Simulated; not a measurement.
# Ba2CaO6, a composed functional: a self-consistent calculation at fixed positions

Program: an electronic-structure code (development build), plane waves with its own PAW datasets. The cell is a crystal's, with a point defect. It was generated, and needn't be a real material.

## Input

Lengths are in Å, energies in eV and positions fractional. Keys for the starting density, mixing and convergence are left out.

```yaml
crystal:
  lattice:
    - [0.010209, 4.25221, 4.328528]
    - [4.233005, 0.028619, 4.310118]
    - [4.252219, 4.253014, 0.009404]
  atoms:
    - { symbol: Ba, position: [0.218915, 0.252515, 0.276909] }
    - { symbol: Ba, position: [0.790094, 0.751293, 0.749329] }
    - { symbol: Ca, position: [0.009551, 0.97487, 0.026896] }
    - { symbol: O, position: [0.743023, 0.255723, 0.280516] }
    - { symbol: O, position: [0.283168, 0.714284, 0.277327] }
    - { symbol: O, position: [0.259564, 0.73366, 0.733156] }
    - { symbol: O, position: [0.728448, 0.257972, 0.721029] }
    - { symbol: O, position: [0.263923, 0.278112, 0.736949] }
    - { symbol: O, position: [0.742483, 0.71128, 0.273112] }
kpoints:
  mp_grid: { grid: [4, 4, 4], shift: [0.5, 0.0, 0.0] }
magnetization:
  spin_polarized: false
scf:
  occupations: { method: fermi_dirac }
  lower_state_search: "off"
hamiltonian:
  pseudopotentials: { kind: paw }
  xc: { exchange: { pbe: 0.67, slater: 0.33 }, correlation: pbesol }
total_charge: 1
basis:
  ecutwfc: 420
```

## Result

- Free energy: -16935.3985 eV per cell, -1881.7109 eV per atom (its zero depends on the PAW datasets)
- Energy extrapolated to zero smearing: -16935.0928 eV per cell
- Valence electrons: 65
- k-points at the start of the run: 32
- Spin: not polarised

Electrons near each atom are the smooth valence density's integral over a sphere (radii in Å: Ba 1.40, Ca 1.40, O 0.95). The spheres may overlap, only waves up to 11 Å⁻¹ are summed, and the values aren't ionic charges.

| Atom | Electrons |
|---|---|
| Ba 1 | 7.28 |
| Ba 2 | 7.29 |
| Ca 3 | 8.73 |
| O 4 | 5.26 |
| O 5 | 5.26 |
| O 6 | 5.26 |
| O 7 | 5.22 |
| O 8 | 5.24 |
| O 9 | 5.27 |

Long-wave Fourier components of the smooth valence density, as its integral over the cell times exp(-iG·r), in electrons:

| h k l | d, Å | Re | Im |
|---|---|---|---|
| 1 1 1 | 4.941 | 0.10 | -0.40 |
| 0 0 1 | 4.927 | 1.68 | -1.12 |
| 1 0 0 | 4.925 | 7.29 | -0.47 |
| 0 1 0 | 4.897 | 2.98 | 1.03 |
| 1 1 0 | 4.314 | 6.97 | 1.81 |
| 1 0 1 | 4.238 | 6.99 | -1.16 |
| 0 1 1 | 4.237 | 6.64 | 2.04 |
| 2 1 1 | 3.033 | 4.20 | -1.79 |
| 1 0 -1 | 3.026 | 3.86 | 0.22 |
| 1 2 1 | 3.020 | 4.42 | 0.55 |
| 0 1 -1 | 3.014 | 4.39 | 1.75 |
| 1 1 2 | 3.007 | 4.57 | -3.18 |
| 1 -1 0 | 2.986 | 3.93 | -0.40 |
| 2 2 1 | 2.598 | 6.71 | -0.40 |

This state isn't known to be the ground state.
